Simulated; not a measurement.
# VZn3, r2SCAN +U: a self-consistent calculation at fixed positions

Program: an electronic-structure code (development build), plane waves with its own PAW datasets. The cell is strained, with displaced atoms. It was generated, and needn't be a real material.

## Input

Lengths are in Å, energies in eV and positions fractional. Keys for the starting density, mixing and convergence are left out.

```yaml
crystal:
  lattice:
    - [3.893773, 0.033544, 0.023841]
    - [0.033544, 3.916196, 0.019559]
    - [0.023841, 0.019559, 3.848946]
  atoms:
    - { symbol: V, position: [0.010907, 0.999224, 0.001705] }
    - { symbol: Zn, position: [0.97722, 0.493948, 0.477742] }
    - { symbol: Zn, position: [0.504958, 0.009541, 0.504875] }
    - { symbol: Zn, position: [0.490688, 0.49487, 0.999473] }
kpoints:
  mp_grid: { grid: [5, 5, 5], shift: [0.5, 0.0, 0.5] }
magnetization:
  spin_polarized: false
scf:
  occupations: { method: fermi_dirac }
  lower_state_search: "off"
hamiltonian:
  pseudopotentials: { kind: paw }
  xc: r2scan
  hubbard: { projectors: atomic, sites: [{ species: V, l: d, u_eff: 3.63 }] }
basis:
  ecutwfc: 500
```

## Result

- Free energy: -12890.1795 eV per cell, -3222.5449 eV per atom (its zero depends on the PAW datasets)
- Energy extrapolated to zero smearing: -12890.1482 eV per cell
- Valence electrons: 49
- k-points at the start of the run: 63
- Spin: not polarised

Electrons near each atom are the smooth valence density's integral over a sphere (radii in Å: V 1.40, Zn 1.40). The spheres may overlap, only waves up to 11 Å⁻¹ are summed, and the values aren't ionic charges.

| Atom | Electrons |
|---|---|
| V 1 | 12.01 |
| Zn 2 | 11.47 |
| Zn 3 | 11.46 |
| Zn 4 | 11.47 |

Eigenvalues of the Hubbard occupation matrices (for one spin):

- V 1 3d: 0.15 0.17 0.54 0.74 0.77

Long-wave Fourier components of the smooth valence density, as the integral over the cell of the density times exp(-iG·r), in electrons:

| h k l | d, Å | Re | Im |
|---|---|---|---|
| 0 1 0 | 3.916 | 0.25 | -1.20 |
| 1 0 0 | 3.893 | 0.15 | 0.42 |
| 0 0 1 | 3.849 | 0.33 | -1.12 |
| 1 1 0 | 2.785 | -0.16 | -0.49 |
| 0 1 1 | 2.759 | -0.39 | 1.82 |
| 1 0 1 | 2.754 | 0.01 | -3.88 |
| 1 -1 0 | 2.737 | -0.30 | -1.43 |
| 0 1 -1 | 2.731 | -0.36 | -0.69 |
| 1 0 -1 | 2.720 | -0.32 | -0.91 |
| 1 1 1 | 2.273 | 27.2 | 1.54 |
| 1 1 -1 | 2.239 | 27.3 | 0.14 |
| 1 -1 1 | 2.232 | 27.0 | 1.34 |
| 1 -1 -1 | 2.229 | 27.2 | -0.07 |
| 0 2 0 | 1.958 | 24.1 | 0.17 |

A later search on this cell and these settings reached a state 2.9 meV per atom lower, so the state above isn't the ground state.
